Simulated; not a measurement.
# Ga4Cl14H4Cs2Cr2, a composed functional: a self-consistent calculation at fixed positions

Program: an electronic-structure code (development build), plane waves with its own PAW datasets. The cell is a stack of two films. It was generated, and needn't be a real material.

## Input

Lengths are in Å, energies in eV and positions fractional. Keys for the starting density, mixing and convergence are left out.

```yaml
crystal:
  lattice:
    - [8.619453, -0.062154, 0.062665]
    - [0.146252, 6.131438, 0.053396]
    - [0.095419, 0.109418, 13.194506]
  atoms:
    - { symbol: Ga, position: [0.984564, 0.65239, 0.12604] }
    - { symbol: Ga, position: [0.645804, 0.256597, 0.124067] }
    - { symbol: Ga, position: [0.143739, 0.254664, 0.399071] }
    - { symbol: Ga, position: [0.48715, 0.653932, 0.397969] }
    - { symbol: Cl, position: [0.988732, 0.30787, 0.14391] }
    - { symbol: Cl, position: [0.646744, 0.599228, 0.145071] }
    - { symbol: Cl, position: [0.148121, 0.601547, 0.376175] }
    - { symbol: Cl, position: [0.485689, 0.307945, 0.376616] }
    - { symbol: Cl, position: [0.209315, 0.716113, 0.074627] }
    - { symbol: Cl, position: [0.421183, 0.199703, 0.071247] }
    - { symbol: Cl, position: [0.923156, 0.201008, 0.455124] }
    - { symbol: Cl, position: [0.708028, 0.710355, 0.453146] }
    - { symbol: H, position: [0.931923, 0.814846, 0.200891] }
    - { symbol: H, position: [0.699298, 0.099866, 0.197961] }
    - { symbol: H, position: [0.200264, 0.100868, 0.323673] }
    - { symbol: H, position: [0.433629, 0.812435, 0.324513] }
    - { symbol: Cs, position: [0.293249, 0.712889, 0.783059] }
    - { symbol: Cs, position: [0.793383, 0.210537, 0.919187] }
    - { symbol: Cr, position: [0.788868, 0.964125, 0.646207] }
    - { symbol: Cr, position: [0.790371, 0.463834, 0.646444] }
    - { symbol: Cl, position: [0.558961, 0.240416, 0.712261] }
    - { symbol: Cl, position: [0.790501, 0.744198, 0.776197] }
    - { symbol: Cl, position: [0.028864, 0.247618, 0.711606] }
    - { symbol: Cl, position: [0.029392, 0.74872, 0.583866] }
    - { symbol: Cl, position: [0.294527, 0.24275, 0.927515] }
    - { symbol: Cl, position: [0.557267, 0.745042, 0.583067] }
kpoints:
  mp_grid: { grid: [2, 3, 2], shift: [0.0, 0.0, 0.0] }
magnetization:
  spin_polarized: false
scf:
  occupations: { method: gaussian, width: 0.0162 }
  lower_state_search: "off"
hamiltonian:
  pseudopotentials: { kind: paw }
  xc:
    exchange: { pbe: { weight: 1.0, kappa: 0.483, mu: 0.2003 } }
    correlation: pbe
basis:
  ecutwfc: 420
```

## Result

- Free energy: -48166.4377 eV per cell, -1852.5553 eV per atom (its zero depends on the PAW datasets)
- Energy extrapolated to zero smearing: -48166.4338 eV per cell
- Valence electrons: 200
- k-points at the start of the run: 8
- Spin: not polarised

Electrons near each atom are the smooth valence density's integral over a sphere (radii in Å: Ga 1.40, Cl 1.28, H 0.66, Cs 1.40, Cr 1.40). The spheres may overlap, only waves up to 11 Å⁻¹ are summed, and the values aren't ionic charges.

| Atom | Electrons |
|---|---|
| Ga 1 | 12.56 |
| Ga 2 | 12.65 |
| Ga 3 | 12.54 |
| Ga 4 | 12.59 |
| Cl 5 | 6.26 |
| Cl 6 | 6.25 |
| Cl 7 | 6.24 |
| Cl 8 | 6.24 |
| Cl 9 | 6.26 |
| Cl 10 | 6.35 |
| Cl 11 | 6.28 |
| Cl 12 | 6.48 |
| H 13 | 0.68 |
| H 14 | 0.70 |
| H 15 | 0.69 |
| H 16 | 0.71 |
| Cs 17 | 6.67 |
| Cs 18 | 6.68 |
| Cr 19 | 13.07 |
| Cr 20 | 12.85 |
| Cl 21 | 6.13 |
| Cl 22 | 6.30 |
| Cl 23 | 6.12 |
| Cl 24 | 6.14 |
| Cl 25 | 6.23 |
| Cl 26 | 6.35 |

Long-wave Fourier components of the smooth valence density, as its integral over the cell times exp(-iG·r), in electrons:

| h k l | d, Å | Re | Im |
|---|---|---|---|
| 0 0 1 | 13.192 | -20.1 | -3.00 |
| 1 0 0 | 8.618 | 6.99 | 27.5 |
| 1 0 1 | 7.262 | -21.9 | -3.75 |
| 1 0 -1 | 7.168 | 19.6 | -14.0 |
| 0 0 2 | 6.596 | 2.55 | -28.4 |
| 0 1 0 | 6.132 | -24.4 | -7.53 |
| 0 1 1 | 5.597 | -2.62 | 0.74 |
| 0 1 -1 | 5.525 | 7.65 | -31.7 |
| 1 0 2 | 5.274 | 40.3 | -24.5 |
| 1 0 -2 | 5.202 | -46.0 | 5.69 |
| 1 1 0 | 5.035 | 0.71 | 1.63 |
| 1 -1 0 | 4.958 | 0.25 | 2.16 |
| 1 1 1 | 4.739 | 3.88 | 22.7 |
| 1 1 -1 | 4.670 | 3.50 | 21.2 |

This state isn't known to be the ground state.
